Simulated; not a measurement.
# Er4Ge8Rh4, a composed functional: a self-consistent calculation at fixed positions

Program: an electronic-structure code (development build), plane waves with its own PAW datasets. The cell is disordered. It was generated, and needn't be a real material.

## Input

Lengths are in Å, energies in eV and positions fractional. Keys for the starting density, mixing and convergence are left out.

```yaml
crystal:
  lattice:
    - [7.028788, 0.004983, 0.489303]
    - [-0.292191, 6.319625, 0.301645]
    - [0.337244, 1.412952, 6.933052]
  atoms:
    - { symbol: Er, position: [0.260758, 0.260103, 0.810588] }
    - { symbol: Er, position: [0.558844, 0.820607, 0.195579] }
    - { symbol: Er, position: [0.049372, 0.672042, 0.242702] }
    - { symbol: Er, position: [0.903359, 0.913748, 0.838729] }
    - { symbol: Ge, position: [0.701577, 0.384229, 0.707747] }
    - { symbol: Ge, position: [0.241658, 0.697807, 0.83163] }
    - { symbol: Ge, position: [0.47179, 0.976095, 0.635095] }
    - { symbol: Ge, position: [0.008184, 0.58355, 0.653434] }
    - { symbol: Ge, position: [0.754736, 0.785794, 0.52364] }
    - { symbol: Ge, position: [0.006637, 0.272214, 0.522513] }
    - { symbol: Ge, position: [0.56988, 0.650797, 0.862013] }
    - { symbol: Ge, position: [0.512226, 0.297154, 0.082156] }
    - { symbol: Rh, position: [0.078153, 0.140883, 0.21781] }
    - { symbol: Rh, position: [0.864893, 0.423404, 0.004458] }
    - { symbol: Rh, position: [0.716464, 0.177295, 0.353552] }
    - { symbol: Rh, position: [0.352916, 0.394627, 0.38314] }
kpoints:
  mp_grid: { grid: [3, 3, 3], shift: [0.5, 0.5, 0.5] }
magnetization:
  spin_polarized: false
scf:
  occupations: { method: fermi_dirac }
  lower_state_search: "off"
hamiltonian:
  pseudopotentials: { kind: paw }
  xc: { exchange: { rpw86: 0.5, rpbe: 0.5 }, correlation: lda }
basis:
  ecutwfc: 420
```

## Result

- Free energy: -109524.2762 eV per cell, -6845.2673 eV per atom (its zero depends on the PAW datasets)
- Energy extrapolated to zero smearing: -109523.2144 eV per cell
- Valence electrons: 268
- k-points at the start of the run: 14
- Spin: not polarised

Electrons near each atom are the smooth valence density's integral over a sphere (radii in Å: Er 1.40, Ge 1.40, Rh 1.40). The spheres may overlap, only waves up to 11 Å⁻¹ are summed, and the values aren't ionic charges.

| Atom | Electrons |
|---|---|
| Er 1 | 20.22 |
| Er 2 | 20.11 |
| Er 3 | 20.18 |
| Er 4 | 20.25 |
| Ge 5 | 13.28 |
| Ge 6 | 13.36 |
| Ge 7 | 13.21 |
| Ge 8 | 13.60 |
| Ge 9 | 13.46 |
| Ge 10 | 13.44 |
| Ge 11 | 13.60 |
| Ge 12 | 13.28 |
| Rh 13 | 16.23 |
| Rh 14 | 16.49 |
| Rh 15 | 16.46 |
| Rh 16 | 16.30 |

Long-wave Fourier components of the smooth valence density, as its integral over the cell times exp(-iG·r), in electrons:

| h k l | d, Å | Re | Im |
|---|---|---|---|
| 1 0 0 | 6.980 | 12.6 | 14.9 |
| 0 0 1 | 6.812 | 4.44 | 9.37 |
| 0 1 0 | 6.127 | -16.3 | -6.52 |
| 0 1 1 | 5.256 | -14.1 | 2.14 |
| 1 0 1 | 5.226 | -2.21 | -1.00 |
| 1 -1 0 | 4.780 | 6.67 | 8.98 |
| 1 0 -1 | 4.587 | -7.00 | -7.57 |
| 1 1 0 | 4.447 | -23.5 | 11.2 |
| 1 1 1 | 4.277 | 24.3 | -17.3 |
| 1 -1 -1 | 4.125 | -2.67 | -25.7 |
| 0 1 -1 | 4.076 | 1.48 | 15.8 |
| 1 -1 1 | 3.731 | 22.8 | -3.12 |
| 2 0 0 | 3.490 | 23.7 | -8.89 |
| 0 0 2 | 3.406 | -42.9 | 10.6 |

This state isn't known to be the ground state.
